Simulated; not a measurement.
# Te2Br4, r2SCAN: a self-consistent calculation at fixed positions

Program: an electronic-structure code (development build), plane waves with its own PAW datasets. The cell is a known structure type with other elements put in, at an estimated volume. It was generated, and needn't be a real material.

## Input

Lengths are in Å, energies in eV and positions fractional. Keys for the starting density, mixing and convergence are left out.

```yaml
crystal:
  lattice:
    - [6.804918, 0.0, 0.0]
    - [0.0, 7.112833, 0.0]
    - [0.0, 0.0, 4.485293]
  atoms:
    - { symbol: Te, position: [0.0, 0.0, 0.0] }
    - { symbol: Te, position: [0.5, 0.5, 0.5] }
    - { symbol: Br, position: [0.2636, 0.3417, 0.0] }
    - { symbol: Br, position: [0.7364, 0.6583, 0.0] }
    - { symbol: Br, position: [0.7636, 0.1583, 0.5] }
    - { symbol: Br, position: [0.2364, 0.8417, 0.5] }
kpoints:
  mp_grid: { grid: [3, 3, 4], shift: [0.5, 0.0, 0.5] }
magnetization:
  spin_polarized: false
scf:
  occupations: { method: cold, width: 0.0346 }
  lower_state_search: "off"
hamiltonian:
  pseudopotentials: { kind: paw }
  xc: r2scan
basis:
  ecutwfc: 500
```

## Result

- Free energy: -25160.7255 eV per cell, -4193.4543 eV per atom (its zero depends on the PAW datasets)
- Energy extrapolated to zero smearing: -25160.7260 eV per cell
- Valence electrons: 60
- k-points at the start of the run: 8
- Spin: not polarised

Electrons near each atom are the smooth valence density's integral over a sphere (radii in Å: Te 1.40, Br 1.40). The spheres may overlap, only waves up to 11 Å⁻¹ are summed, and the values aren't ionic charges.

| Atom | Electrons |
|---|---|
| Te 1 | 13.78 |
| Te 2 | 13.78 |
| Br 3 | 5.96 |
| Br 4 | 5.96 |
| Br 5 | 5.96 |
| Br 6 | 5.96 |

Long-wave Fourier components of the smooth valence density, as its integral over the cell times exp(-iG·r), in electrons:

| h k l | d, Å | Re | Im |
|---|---|---|---|
| 1 1 0 | 4.917 | 26.0 | 0.00 |
| 1 -1 0 | 4.917 | 26.0 | 0.00 |
| 0 1 1 | 3.794 | 13.4 | 0.00 |
| 0 1 -1 | 3.794 | 13.4 | 0.00 |
| 1 0 1 | 3.745 | 20.5 | 0.00 |
| 1 0 -1 | 3.745 | 20.5 | 0.00 |
| 0 2 0 | 3.556 | 15.1 | 0.00 |
| 2 0 0 | 3.402 | 6.93 | 0.00 |
| 1 1 1 | 3.314 | -11.2 | 0.00 |
| 1 1 -1 | 3.314 | -11.2 | 0.00 |
| 1 -1 1 | 3.314 | 11.2 | 0.00 |
| 1 -1 -1 | 3.314 | 11.2 | 0.00 |
| 1 2 0 | 3.152 | 11.1 | 0.00 |
| 1 -2 0 | 3.152 | -11.1 | 0.00 |

This state isn't known to be the ground state.
